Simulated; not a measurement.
# Bi2P4F8Li2, PBE: a self-consistent calculation at fixed positions

Program: an electronic-structure code (development build), plane waves with its own PAW datasets. The cell is a known structure type with other elements put in, then strained and with its atoms displaced. It was generated, and needn't be a real material.

## Input

Lengths are in Å, energies in eV and positions fractional. Keys for the starting density, mixing and convergence are left out.

```yaml
crystal:
  lattice:
    - [7.409435, 0.00971, 0.003828]
    - [0.00971, 7.28536, -0.023578]
    - [0.002412, -0.01486, 4.593906]
  atoms:
    - { symbol: Bi, position: [0.228314, 0.266714, 0.508256] }
    - { symbol: Bi, position: [0.739597, 0.762448, 0.506627] }
    - { symbol: P, position: [0.009247, 0.987178, 0.994405] }
    - { symbol: P, position: [0.500417, 0.982401, 0.004716] }
    - { symbol: P, position: [0.532881, 0.517816, 0.004028] }
    - { symbol: P, position: [0.01021, 0.50103, 0.990314] }
    - { symbol: F, position: [0.25557, 0.958373, 0.240471] }
    - { symbol: F, position: [0.505903, 0.243037, 0.235309] }
    - { symbol: F, position: [0.238891, 0.527621, 0.269873] }
    - { symbol: F, position: [0.982906, 0.262652, 0.239733] }
    - { symbol: F, position: [0.729291, 0.030411, 0.701762] }
    - { symbol: F, position: [0.019926, 0.749149, 0.793257] }
    - { symbol: F, position: [0.726756, 0.486903, 0.785013] }
    - { symbol: F, position: [0.475104, 0.739264, 0.772867] }
    - { symbol: Li, position: [0.752411, 0.260362, 0.567646] }
    - { symbol: Li, position: [0.290369, 0.756073, 0.495209] }
kpoints:
  mp_grid: { grid: [3, 3, 4], shift: [0.0, 0.5, 0.5] }
magnetization:
  spin_polarized: false
scf:
  occupations: { method: gaussian, width: 0.0178 }
hamiltonian:
  pseudopotentials: { kind: paw }
  xc: pbe
basis:
  ecutwfc: 420
```

## Result

- Free energy: -34683.3899 eV per cell, -2167.7119 eV per atom (its zero depends on the PAW datasets)
- Energy extrapolated to zero smearing: -34683.3897 eV per cell
- Valence electrons: 112
- k-points at the start of the run: 18
- Spin: not polarised

Electrons near each atom are the smooth valence density's integral over a sphere (radii in Å: Bi 1.40, P 1.39, F 0.96, Li 1.40). The spheres may overlap, only waves up to 11 Å⁻¹ are summed, and the values aren't ionic charges.

| Atom | Electrons |
|---|---|
| Bi 1 | 12.64 |
| Bi 2 | 12.69 |
| P 3 | 4.15 |
| P 4 | 4.14 |
| P 5 | 4.68 |
| P 6 | 4.22 |
| F 7 | 6.68 |
| F 8 | 6.65 |
| F 9 | 6.70 |
| F 10 | 6.70 |
| F 11 | 6.73 |
| F 12 | 6.70 |
| F 13 | 6.77 |
| F 14 | 6.74 |
| Li 15 | 3.24 |
| Li 16 | 3.29 |

Long-wave Fourier components of the smooth valence density, as its integral over the cell times exp(-iG·r), in electrons:

| h k l | d, Å | Re | Im |
|---|---|---|---|
| 1 0 0 | 7.409 | -1.22 | -0.52 |
| 0 1 0 | 7.285 | -1.29 | 2.33 |
| 1 1 0 | 5.202 | -12.6 | -1.67 |
| 1 -1 0 | 5.188 | 10.0 | 4.38 |
| 0 0 1 | 4.594 | -11.1 | 1.18 |
| 1 0 1 | 3.906 | -20.9 | -1.47 |
| 1 0 -1 | 3.902 | 21.7 | 1.24 |
| 0 1 -1 | 3.897 | 16.2 | 2.66 |
| 0 1 1 | 3.874 | -19.7 | 1.80 |
| 2 0 0 | 3.705 | -12.8 | -6.63 |
| 0 2 0 | 3.643 | -14.2 | 3.35 |
| 1 1 -1 | 3.450 | 14.4 | -4.21 |
| 1 -1 1 | 3.448 | -13.4 | -6.65 |
| 1 1 1 | 3.437 | 14.6 | -1.48 |

This state isn't known to be the ground state.
